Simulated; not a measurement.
# Cl2O2Eu2, a composed functional: a self-consistent calculation at fixed positions

Program: an electronic-structure code (development build), plane waves with its own PAW datasets. The cell is a known structure type with other elements put in, at an estimated volume. It was generated, and needn't be a real material.

## Input

Lengths are in Å, energies in eV and positions fractional. Keys for the starting density, mixing and convergence are left out.

```yaml
crystal:
  lattice:
    - [3.93461036, 0.0, 0.0]
    - [0.0, 3.93461036, 0.0]
    - [0.0, 0.0, 7.88318388]
  atoms:
    - { symbol: Cl, position: [0.5, 0.0, 0.655] }
    - { symbol: Cl, position: [0.0, 0.5, 0.345] }
    - { symbol: O, position: [0.0, 0.0, 0.0] }
    - { symbol: O, position: [0.5, 0.5, 0.0] }
    - { symbol: Eu, position: [0.5, 0.0, 0.1464], spin: 7.0 }
    - { symbol: Eu, position: [0.0, 0.5, 0.8536], spin: -7.0 }
kpoints:
  mp_grid: { grid: [5, 5, 3], shift: [0, 0, 0] }
magnetization:
  spin_polarized: true
scf:
  occupations: { method: fermi_dirac }
hamiltonian:
  pseudopotentials: { kind: paw }
  xc:
    exchange: pbe
    correlation: pbe
    exx: { coeff: 0.401, omega: 0.156 }
total_charge: -2
basis:
  ecutwfc: 420
```

## Result

- Free energy: -20829.0239 eV per cell, -3471.5040 eV per atom (its zero depends on the PAW datasets)
- Energy extrapolated to zero smearing: -20829.0239 eV per cell
- Valence electrons: 62
- k-points at the start of the run: 12
- Spin: collinear
- Total spin moment of the cell: about 0.0 μB

Electrons near each atom are the smooth valence density's integral over a sphere (radii in Å: Cl 1.28, O 0.95, Eu 1.40). The spheres may overlap, only waves up to 11 Å⁻¹ are summed, and the values aren't ionic charges. The spin moments are the program's own, from other spheres that don't overlap.

| Atom | Electrons | Spin moment, μB |
|---|---|---|
| Cl 1 | 6.36 | 0.00 |
| Cl 2 | 6.36 | 0.00 |
| O 3 | 5.86 | 0.00 |
| O 4 | 5.86 | 0.00 |
| Eu 5 | 15.27 | 6.69 |
| Eu 6 | 15.27 | -6.69 |

Long-wave Fourier components of the smooth valence density, as its integral over the cell times exp(-iG·r), in electrons:

| h k l | d, Å | Re | Im |
|---|---|---|---|
| 0 0 1 | 7.883 | 23.3 | 0.00 |
| 0 0 2 | 3.942 | 0.72 | 0.00 |
| 0 1 1 | 3.521 | 0.00 | -10.6 |
| 0 1 -1 | 3.521 | 0.00 | 10.6 |
| 1 0 1 | 3.521 | 0.00 | 10.6 |
| 1 0 -1 | 3.521 | 0.00 | -10.6 |
| 0 1 2 | 2.785 | 0.00 | -23.8 |
| 0 1 -2 | 2.785 | 0.00 | 23.8 |
| 1 0 2 | 2.785 | 0.00 | 23.8 |
| 1 0 -2 | 2.785 | 0.00 | -23.8 |
| 1 1 0 | 2.782 | -16.0 | 0.00 |
| 1 -1 0 | 2.782 | -16.0 | 0.00 |
| 0 0 3 | 2.628 | -2.46 | 0.00 |
| 1 1 1 | 2.624 | 1.16 | 0.00 |

This state isn't known to be the ground state.
